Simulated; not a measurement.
# Er2O2Cl2, a composed functional: a self-consistent calculation at fixed positions

Program: an electronic-structure code (development build), plane waves with its own PAW datasets. The cell is a known structure type with other elements put in, then strained and with its atoms displaced. It was generated, and needn't be a real material.

## Input

Lengths are in Å, energies in eV and positions fractional. Keys for the starting density, mixing and convergence are left out.

```yaml
crystal:
  lattice:
    - [3.957423, -0.001967, -0.000682]
    - [-0.001967, 3.94742, -0.003782]
    - [-0.001156, -0.006413, 6.701388]
  atoms:
    - { symbol: Er, position: [0.000324, 0.501383, 0.169863] }
    - { symbol: Er, position: [0.50649, 0.9842, 0.83762] }
    - { symbol: O, position: [0.982838, 0.004093, 0.000147] }
    - { symbol: O, position: [0.493306, 0.504511, 0.998532] }
    - { symbol: Cl, position: [0.012128, 0.501923, 0.631025] }
    - { symbol: Cl, position: [0.500624, 0.007814, 0.37596] }
kpoints:
  mp_grid: { grid: [5, 5, 3], shift: [0.0, 0.5, 0.5] }
magnetization:
  spin_polarized: false
scf:
  occupations: { method: fermi_dirac }
  lower_state_search: "off"
hamiltonian:
  pseudopotentials: { kind: paw }
  xc: { exchange: rpw86, correlation: lyp }
basis:
  ecutwfc: 420
```

## Result

- Free energy: -27639.4381 eV per cell, -4606.5730 eV per atom (its zero depends on the PAW datasets)
- Energy extrapolated to zero smearing: -27638.9321 eV per cell
- Valence electrons: 70
- k-points at the start of the run: 38
- Spin: not polarised

Electrons near each atom are the smooth valence density's integral over a sphere (radii in Å: Er 1.40, O 0.95, Cl 1.28). The spheres may overlap, only waves up to 11 Å⁻¹ are summed, and the values aren't ionic charges.

| Atom | Electrons |
|---|---|
| Er 1 | 19.94 |
| Er 2 | 20.00 |
| O 3 | 5.73 |
| O 4 | 5.73 |
| Cl 5 | 6.25 |
| Cl 6 | 6.25 |

Long-wave Fourier components of the smooth valence density, as the integral over the cell of the density times exp(-iG·r), in electrons:

| h k l | d, Å | Re | Im |
|---|---|---|---|
| 0 0 1 | 6.701 | 22.8 | -0.22 |
| 1 0 0 | 3.957 | -0.02 | 0.64 |
| 0 1 0 | 3.947 | -0.09 | 1.64 |
| 1 0 -1 | 3.408 | -0.20 | 21.8 |
| 1 0 1 | 3.407 | -0.82 | -20.1 |
| 0 1 -1 | 3.404 | 1.84 | -19.8 |
| 0 1 1 | 3.398 | -0.91 | 21.8 |
| 0 0 2 | 3.351 | -5.73 | 0.80 |
| 1 -1 0 | 2.796 | -25.2 | 2.77 |
| 1 1 0 | 2.793 | -25.2 | 0.21 |
| 1 -1 1 | 2.582 | -2.85 | 2.09 |
| 1 1 -1 | 2.580 | -1.74 | -0.49 |
| 1 -1 -1 | 2.579 | 0.81 | 1.35 |
| 1 1 1 | 2.577 | -0.36 | 0.08 |

This state isn't known to be the ground state. Spin polarisation was switched off, and a magnetic state may lie much lower.
